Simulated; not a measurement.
# BaAg2PS4, r2SCAN with spin-orbit coupling: a self-consistent calculation at fixed positions

Program: an electronic-structure code (development build), plane waves with its own PAW datasets. The cell is a known structure type with other elements put in, at an estimated volume. It was generated, and needn't be a real material.

## Input

Lengths are in Å, energies in eV and positions fractional. Keys for the starting density, mixing and convergence are left out.

```yaml
crystal:
  lattice:
    - [-3.33138, 3.33138, 4.094273]
    - [3.33138, -3.33138, 4.094273]
    - [3.33138, 3.33138, -4.094273]
  atoms:
    - { symbol: Ba, position: [0.5, 0.5, 0.0] }
    - { symbol: Ag, position: [0.75, 0.25, 0.5] }
    - { symbol: Ag, position: [0.25, 0.75, 0.5] }
    - { symbol: P, position: [0.0, 0.0, 0.0] }
    - { symbol: S, position: [0.32111, 0.32111, 0.36262] }
    - { symbol: S, position: [0.67889, 0.04151, 0.0] }
    - { symbol: S, position: [0.95849, 0.95849, 0.63738] }
    - { symbol: S, position: [0.04151, 0.67889, 0.0] }
kpoints:
  mp_grid: { grid: [4, 4, 4], shift: [0.5, 0.5, 0.5] }
magnetization:
  noncollinear: true
  spin_orbit: true
scf:
  occupations: { method: fermi_dirac }
hamiltonian:
  pseudopotentials: { kind: paw_fr }
  xc: r2scan
basis:
  ecutwfc: 500
```

## Result

- Free energy: -25529.8198 eV per cell, -3191.2275 eV per atom (its zero depends on the PAW datasets)
- Energy extrapolated to zero smearing: -25529.7588 eV per cell
- Valence electrons: 77
- k-points at the start of the run: 11
- Spin: spinor wavefunctions, with every site's spin moment under 0.01 μB

Electrons near each atom are the smooth valence density's integral over a sphere (radii in Å: Ba 1.40, Ag 1.40, P 1.39, S 1.32). The spheres may overlap, only waves up to 11 Å⁻¹ are summed, and the values aren't ionic charges.

| Atom | Electrons |
|---|---|
| Ba 1 | 7.33 |
| Ag 2 | 18.02 |
| Ag 3 | 18.02 |
| P 4 | 5.53 |
| S 5 | 5.52 |
| S 6 | 5.52 |
| S 7 | 5.52 |
| S 8 | 5.52 |

Long-wave Fourier components of the smooth valence density, as its integral over the cell times exp(-iG·r), in electrons:

| h k l | d, Å | Re | Im |
|---|---|---|---|
| 0 1 0 | 5.168 | 1.74 | 0.00 |
| 0 1 -1 | 5.168 | 1.74 | 0.00 |
| 1 0 0 | 5.168 | 1.74 | 0.00 |
| 1 0 -1 | 5.168 | 1.74 | 0.00 |
| 0 0 1 | 4.711 | -19.6 | 0.00 |
| 1 -1 0 | 4.711 | -19.6 | 0.00 |
| 1 1 -1 | 4.094 | -25.0 | 0.00 |
| 1 -1 1 | 3.331 | 25.1 | 0.00 |
| 1 -1 -1 | 3.331 | 25.1 | 0.00 |
| 0 2 -1 | 3.090 | 30.7 | -8.96 |
| 1 1 0 | 3.090 | 30.7 | 8.96 |
| 1 1 -2 | 3.090 | 30.7 | 8.96 |
| 2 0 -1 | 3.090 | 30.7 | -8.96 |
| 0 1 1 | 2.800 | -3.23 | 5.00 |

This state isn't known to be the ground state.
